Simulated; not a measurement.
# HoS2Rb, r2SCAN: a self-consistent calculation at fixed positions

Program: an electronic-structure code (development build), plane waves with its own PAW datasets. The cell is a crystal's, with a point defect. It was generated, and needn't be a real material.

## Input

Lengths are in Å, energies in eV and positions fractional. Keys for the starting density, mixing and convergence are left out.

```yaml
crystal:
  lattice:
    - [2.004863, 3.502477, -0.03864]
    - [-2.043141, 3.524577, -0.01218]
    - [-2.079312, 1.127964, 7.43028]
  atoms:
    - { symbol: Ho, position: [0.469973, 0.03514, 0.496196] }
    - { symbol: S, position: [0.190878, 0.562077, 0.686537] }
    - { symbol: S, position: [0.743908, 0.453662, 0.312659] }
    - { symbol: Rb, position: [0.9716, 0.998246, 0.019733] }
kpoints:
  mp_grid: { grid: [5, 5, 3], shift: [0.5, 0.0, 0.0] }
magnetization:
  spin_polarized: false
scf:
  occupations: { method: gaussian, width: 0.1736 }
  lower_state_search: standard
hamiltonian:
  pseudopotentials: { kind: paw }
  xc: r2scan
basis:
  ecutwfc: 500
```

## Result

- Free energy: -16425.2991 eV per cell, -4106.3248 eV per atom (its zero depends on the PAW datasets)
- Energy extrapolated to zero smearing: -16425.1875 eV per cell
- Valence electrons: 42
- k-points at the start of the run: 38
- Spin: not polarised

Electrons near each atom are the smooth valence density's integral over a sphere (radii in Å: Ho 1.40, S 1.32, Rb 1.40). The spheres may overlap, only waves up to 11 Å⁻¹ are summed, and the values aren't ionic charges.

| Atom | Electrons |
|---|---|
| Ho 1 | 18.88 |
| S 2 | 5.39 |
| S 3 | 5.46 |
| Rb 4 | 7.50 |

Long-wave Fourier components of the smooth valence density, as the integral over the cell of the density times exp(-iG·r), in electrons:

| h k l | d, Å | Re | Im |
|---|---|---|---|
| 0 0 1 | 7.424 | -15.7 | -1.40 |
| 0 0 2 | 3.712 | 15.2 | -0.57 |
| 0 1 1 | 3.483 | -9.17 | 2.33 |
| 1 1 0 | 3.478 | -8.69 | 1.58 |
| 1 0 0 | 3.439 | -8.46 | -1.63 |
| 0 1 0 | 3.356 | 12.8 | -2.83 |
| 1 0 -1 | 3.349 | 12.7 | 2.53 |
| 1 1 1 | 3.336 | 13.0 | -0.80 |
| 1 1 -1 | 2.991 | 21.9 | 1.23 |
| 0 1 2 | 2.983 | 22.1 | -3.49 |
| 1 0 1 | 2.933 | 21.4 | 3.94 |
| 1 0 -2 | 2.773 | -6.59 | 0.28 |
| 0 1 -1 | 2.758 | -5.59 | 3.43 |
| 1 1 2 | 2.739 | -6.42 | 0.04 |

This state isn't known to be the ground state. Spin polarisation was switched off, and a magnetic state may lie much lower.
